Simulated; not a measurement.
# CuEuO2, PBE +U with spin-orbit coupling: a self-consistent calculation at fixed positions

Program: an electronic-structure code (development build), plane waves with its own PAW datasets. The cell matches entry 9008173 of the Crystallography Open Database, at 1.047 times its volume per atom.

## Input

Lengths are in Å, energies in eV and positions fractional. Keys for the starting density, mixing and convergence are left out.

```yaml
crystal:
  lattice:
    - [1.842986, 3.192144, 0.0]
    - [-1.842986, 3.192144, 0.0]
    - [0.0, -2.128096, 5.777737]
  atoms:
    - { symbol: Cu, position: [0.0, 0.0, 0.0], spin: 1, spin_axis: [0.0, -0.34563, 0.93837] }
    - { symbol: Eu, position: [0.5, 0.5, 0.5], spin: -7, spin_axis: [0.0, -0.34563, 0.93837] }
    - { symbol: O, position: [0.108, 0.108, 0.324] }
    - { symbol: O, position: [0.892, 0.892, 0.676] }
kpoints:
  mp_grid: { grid: [6, 6, 3], shift: [0.0, 0.0, 0.5] }
magnetization:
  noncollinear: true
  spin_orbit: true
scf:
  occupations: { method: gaussian, width: 0.1089 }
hamiltonian:
  pseudopotentials: { kind: paw_fr }
  xc: pbe
  hubbard:
    projectors: all-electron-ortho-atomic
    sites:
      - { species: Cu, l: d, u_eff: 3.63 }
      - { species: Eu, l: f, u_eff: 6.12 }
basis:
  ecutwfc: 420
```

## Result

- Free energy: -16537.8507 eV per cell, -4134.4627 eV per atom (its zero depends on the PAW datasets)
- Energy extrapolated to zero smearing: -16537.8507 eV per cell
- Valence electrons: 48
- k-points at the start of the run: 34
- Spin: spinor wavefunctions
- Total spin moment of the cell: about (0.0, 0.0, -6.0) μB

Electrons near each atom are the smooth valence density's integral over a sphere (radii in Å: Cu 1.40, Eu 1.40, O 0.95). The spheres may overlap, only waves up to 11 Å⁻¹ are summed, and the values aren't ionic charges. The spin moments are the program's own, under a smooth weight round each atom that overlaps its neighbours', so an atom can show some of a neighbour's spin and they needn't add up to the total.

| Atom | Electrons | Spin moment (x, y, z), μB |
|---|---|---|
| Cu 1 | 18.81 | 0.00, 0.00, 0.02 |
| Eu 2 | 14.66 | 0.00, 0.03, -5.73 |
| O 3 | 5.69 | 0.00, 0.00, -0.06 |
| O 4 | 5.69 | 0.00, 0.00, -0.06 |

Eigenvalues of the Hubbard occupation matrices (spin and orbital together):

- Cu 1 3d: 0.88 0.88 0.99 0.99 0.99 0.99 1.00 1.00 1.00 1.00
- Eu 2 4f: 0.00 0.00 0.00 0.01 0.01 0.01 0.02 0.09 0.99 0.99 0.99 1.00 1.00 1.00

Long-wave Fourier components of the smooth valence density, as its integral over the cell times exp(-iG·r), in electrons:

| h k l | d, Å | Re | Im |
|---|---|---|---|
| 0 0 1 | 5.778 | -1.59 | 0.00 |
| 0 1 0 | 3.139 | 12.2 | 0.00 |
| 1 0 0 | 3.139 | 12.2 | 0.00 |
| 1 1 -1 | 3.139 | 12.2 | 0.00 |
| 0 1 -1 | 2.995 | 26.0 | 0.00 |
| 1 0 -1 | 2.995 | 26.0 | 0.00 |
| 1 1 0 | 2.995 | 26.0 | 0.00 |
| 0 0 2 | 2.889 | 18.4 | 0.00 |
| 0 1 1 | 2.570 | 14.4 | 0.00 |
| 1 0 1 | 2.570 | 14.4 | 0.00 |
| 1 1 -2 | 2.570 | 14.4 | 0.00 |
| 0 1 -2 | 2.348 | -1.77 | 0.00 |
| 1 0 -2 | 2.348 | -1.77 | 0.00 |
| 1 1 1 | 2.348 | -1.77 | 0.00 |

This state isn't known to be the ground state.
